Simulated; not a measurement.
# TmBr3Cs, PBE +U with spin-orbit coupling: a self-consistent calculation at fixed positions

Program: an electronic-structure code (development build), plane waves with its own PAW datasets. The cell is a known structure type with other elements put in, at an estimated volume, with no exact symmetry. It was generated, and needn't be a real material.

## Input

Lengths are in Å, energies in eV and positions fractional. Keys for the starting density, mixing and convergence are left out.

```yaml
crystal:
  lattice:
    - [5.79101915, 0.0, 0.0]
    - [0.0, 5.79101915, 0.0]
    - [0.0, 0.0, 5.79101915]
  atoms:
    - { symbol: Tm, position: [0.007283703, 0.001573291, 0.001964349] }
    - { symbol: Br, position: [0.503391965, 0.000237719, 0.995842118] }
    - { symbol: Br, position: [8.7126e-05, 0.506945259, 0.993501267] }
    - { symbol: Br, position: [0.001242145, 0.005102538, 0.501136444] }
    - { symbol: Cs, position: [0.503844523, 0.501077923, 0.492922806] }
kpoints:
  mp_grid: { grid: [3, 3, 3], shift: [0.0, 0.0, 0.0] }
magnetization:
  noncollinear: true
  spin_orbit: true
scf:
  occupations: { method: fermi_dirac }
hamiltonian:
  pseudopotentials: { kind: paw_fr }
  xc: pbe
  hubbard:
    projectors: all-electron-ortho-atomic
    sites: [{ species: Tm, l: f, u: 5.22, j: 0.61 }]
basis:
  ecutwfc: 420
```

## Result

- Free energy: -26960.3919 eV per cell, -5392.0784 eV per atom (its zero depends on the PAW datasets)
- Energy extrapolated to zero smearing: -26960.3208 eV per cell
- Valence electrons: 53
- k-points at the start of the run: 14
- Spin: spinor wavefunctions, with every site's spin moment under 0.01 μB

Electrons near each atom are the smooth valence density's integral over a sphere (radii in Å: Tm 1.40, Br 1.40, Cs 1.40). The spheres may overlap, only waves up to 11 Å⁻¹ are summed, and the values aren't ionic charges.

| Atom | Electrons |
|---|---|
| Tm 1 | 20.88 |
| Br 2 | 6.11 |
| Br 3 | 6.11 |
| Br 4 | 6.11 |
| Cs 5 | 6.65 |

Eigenvalues of the Hubbard occupation matrices (spin and orbital together):

- Tm 1 4f: 0.47 0.47 1.00 1.00 1.00 1.00 1.00 1.00 1.00 1.00 1.00 1.00 1.00 1.00

Long-wave Fourier components of the smooth valence density, as its integral over the cell times exp(-iG·r), in electrons:

| h k l | d, Å | Re | Im |
|---|---|---|---|
| 0 0 1 | 5.791 | 19.4 | -0.11 |
| 0 1 0 | 5.791 | 19.4 | -0.10 |
| 1 0 0 | 5.791 | 19.4 | -0.70 |
| 0 1 1 | 4.095 | 18.6 | 0.07 |
| 0 1 -1 | 4.095 | 18.6 | 0.17 |
| 1 0 1 | 4.095 | 18.5 | -0.74 |
| 1 0 -1 | 4.095 | 18.5 | -0.91 |
| 1 1 0 | 4.095 | 18.5 | -1.04 |
| 1 -1 0 | 4.095 | 18.6 | -0.74 |
| 1 1 1 | 3.343 | 2.72 | -1.03 |
| 1 1 -1 | 3.343 | 2.77 | 0.13 |
| 1 -1 1 | 3.343 | 2.75 | -1.29 |
| 1 -1 -1 | 3.343 | 2.76 | -0.14 |
| 0 0 2 | 2.896 | 26.4 | 0.18 |

A later search on this cell and these settings reached a lower state, so the state above isn't the ground state. An open f shell has many self-consistent states, and a run often ends in a higher one.
